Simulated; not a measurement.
# Pt2Cu2Ni2Te4, PBE: a self-consistent calculation at fixed positions

Program: an electronic-structure code (development build), plane waves with its own PAW datasets. The cell is a known structure type with other elements put in, then strained and with its atoms displaced. It was generated, and needn't be a real material.

## Input

Lengths are in Å, energies in eV and positions fractional. Keys for the starting density, mixing and convergence are left out.

```yaml
crystal:
  lattice:
    - [3.87515, 0.009466, -0.030548]
    - [1.91757, -8.194781, 0.078271]
    - [0.047595, 0.068962, -5.944083]
  atoms:
    - { symbol: Pt, position: [0.16106, 0.654695, 0.720452] }
    - { symbol: Pt, position: [0.89134, 0.35901, 0.262448] }
    - { symbol: Cu, position: [0.580918, 0.081138, 0.73818] }
    - { symbol: Cu, position: [0.624687, 0.918853, 0.24025] }
    - { symbol: Ni, position: [0.299462, 0.568837, 0.168364] }
    - { symbol: Ni, position: [0.821002, 0.506935, 0.61623] }
    - { symbol: Te, position: [0.472842, 0.152337, 0.390681] }
    - { symbol: Te, position: [0.654426, 0.818245, 0.835399] }
    - { symbol: Te, position: [0.173788, 0.773106, 0.383158] }
    - { symbol: Te, position: [0.925445, 0.252461, 0.868978] }
kpoints:
  mp_grid: { grid: [5, 3, 3], shift: [0.5, 0.5, 0.0] }
magnetization:
  spin_polarized: false
scf:
  occupations: { method: fermi_dirac }
  lower_state_search: "off"
hamiltonian:
  pseudopotentials: { kind: paw }
  xc: pbe
basis:
  ecutwfc: 420
```

## Result

- Free energy: -77887.3097 eV per cell, -7788.7310 eV per atom (its zero depends on the PAW datasets)
- Energy extrapolated to zero smearing: -77887.2088 eV per cell
- Valence electrons: 174
- k-points at the start of the run: 23
- Spin: not polarised

Electrons near each atom are the smooth valence density's integral over a sphere (radii in Å: Pt 1.40, Cu 1.40, Ni 1.38, Te 1.40). The spheres may overlap, only waves up to 11 Å⁻¹ are summed, and the values aren't ionic charges.

| Atom | Electrons |
|---|---|
| Pt 1 | 17.90 |
| Pt 2 | 17.14 |
| Cu 3 | 19.43 |
| Cu 4 | 19.35 |
| Ni 5 | 17.82 |
| Ni 6 | 18.11 |
| Te 7 | 14.62 |
| Te 8 | 14.71 |
| Te 9 | 14.88 |
| Te 10 | 14.30 |

Long-wave Fourier components of the smooth valence density, as its integral over the cell times exp(-iG·r), in electrons:

| h k l | d, Å | Re | Im |
|---|---|---|---|
| 0 1 0 | 8.198 | -4.64 | 9.97 |
| 0 0 1 | 5.942 | -13.0 | 0.23 |
| 0 1 -1 | 4.865 | 2.43 | -3.16 |
| 0 1 1 | 4.760 | 2.44 | 0.23 |
| 0 2 0 | 4.099 | 0.20 | -10.8 |
| 1 0 0 | 3.775 | -8.58 | 17.9 |
| 1 1 0 | 3.767 | -18.9 | 14.2 |
| 0 2 -1 | 3.411 | -34.6 | 13.1 |
| 0 2 1 | 3.338 | 23.0 | 2.87 |
| 1 0 1 | 3.216 | -18.1 | 7.70 |
| 1 1 1 | 3.196 | 6.19 | -10.9 |
| 1 -1 0 | 3.168 | -60.4 | 20.5 |
| 1 1 -1 | 3.167 | 3.45 | 6.39 |
| 1 0 -1 | 3.157 | 16.3 | -6.85 |

This state isn't known to be the ground state.
